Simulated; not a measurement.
# SmYb2SbO6, r2SCAN +U: a self-consistent calculation at fixed positions

Program: an electronic-structure code (development build), plane waves with its own PAW datasets. The cell is a known structure type with other elements put in, at an estimated volume. It was generated, and needn't be a real material.

## Input

Lengths are in Å, energies in eV and positions fractional. Keys for the starting density, mixing and convergence are left out.

```yaml
crystal:
  lattice:
    - [0.0, 4.046518, 4.046518]
    - [4.046518, 0.0, 4.046518]
    - [4.046518, 4.046518, 0.0]
  atoms:
    - { symbol: Sm, position: [0.5, 0.5, 0.5] }
    - { symbol: Yb, position: [0.25, 0.25, 0.25] }
    - { symbol: Yb, position: [0.75, 0.75, 0.75] }
    - { symbol: Sb, position: [0.0, 0.0, 0.0] }
    - { symbol: O, position: [0.765, 0.235, 0.235] }
    - { symbol: O, position: [0.235, 0.765, 0.235] }
    - { symbol: O, position: [0.235, 0.765, 0.765] }
    - { symbol: O, position: [0.765, 0.235, 0.765] }
    - { symbol: O, position: [0.235, 0.235, 0.765] }
    - { symbol: O, position: [0.765, 0.765, 0.235] }
kpoints:
  mp_grid: { grid: [4, 4, 4], shift: [0.0, 0.0, 0.0] }
magnetization:
  spin_polarized: false
scf:
  occupations: { method: fermi_dirac }
hamiltonian:
  pseudopotentials: { kind: paw }
  xc: r2scan
  hubbard:
    projectors: all-electron-ortho-atomic
    sites:
      - { species: Sm, l: f, u: 5.66, j: 0.59 }
      - { species: Yb, l: f, u: 7.26, j: 0.41 }
basis:
  ecutwfc: 500
```

## Result

- Free energy: -45782.9397 eV per cell, -4578.2940 eV per atom (its zero depends on the PAW datasets)
- Energy extrapolated to zero smearing: -45782.8751 eV per cell
- Valence electrons: 115
- k-points at the start of the run: 36 (the crystal's symmetry wasn't imposed)
- Spin: not polarised

Electrons near each atom are the smooth valence density's integral over a sphere (radii in Å: Sm 1.40, Yb 1.40, Sb 1.40, O 0.95). The spheres may overlap, only waves up to 11 Å⁻¹ are summed, and the values aren't ionic charges.

| Atom | Electrons |
|---|---|
| Sm 1 | 14.28 |
| Yb 2 | 21.99 |
| Yb 3 | 21.99 |
| Sb 4 | 14.76 |
| O 5 | 5.84 |
| O 6 | 5.83 |
| O 7 | 5.84 |
| O 8 | 5.83 |
| O 9 | 5.84 |
| O 10 | 5.84 |

Eigenvalues of the Hubbard occupation matrices (for one spin):

- Sm 1 4f: 0.01 0.01 0.03 0.03 0.57 0.99 1.00
- Yb 2 4f: 1.00 1.00 1.00 1.00 1.00 1.00 1.00
- Yb 3 4f: 1.00 1.00 1.00 1.00 1.00 1.00 1.00

Long-wave Fourier components of the smooth valence density, as its integral over the cell times exp(-iG·r), in electrons:

| h k l | d, Å | Re | Im |
|---|---|---|---|
| 0 0 1 | 4.673 | 2.54 | 0.00 |
| 0 1 0 | 4.673 | 2.54 | 0.00 |
| 1 0 0 | 4.673 | 2.54 | 0.00 |
| 1 1 1 | 4.673 | 2.54 | 0.00 |
| 0 1 1 | 4.046 | -5.76 | 0.00 |
| 1 0 1 | 4.046 | -5.70 | 0.00 |
| 1 1 0 | 4.046 | -5.75 | 0.00 |
| 1 2 1 | 2.861 | 40.3 | 0.00 |
| 2 1 1 | 2.861 | 40.4 | 0.00 |
| 0 1 -1 | 2.861 | 40.4 | 0.00 |
| 1 0 -1 | 2.861 | 40.3 | 0.00 |
| 1 1 2 | 2.861 | 40.4 | 0.00 |
| 1 -1 0 | 2.861 | 40.4 | 0.00 |
| 0 1 2 | 2.440 | -0.26 | 0.00 |

This state isn't known to be the ground state.
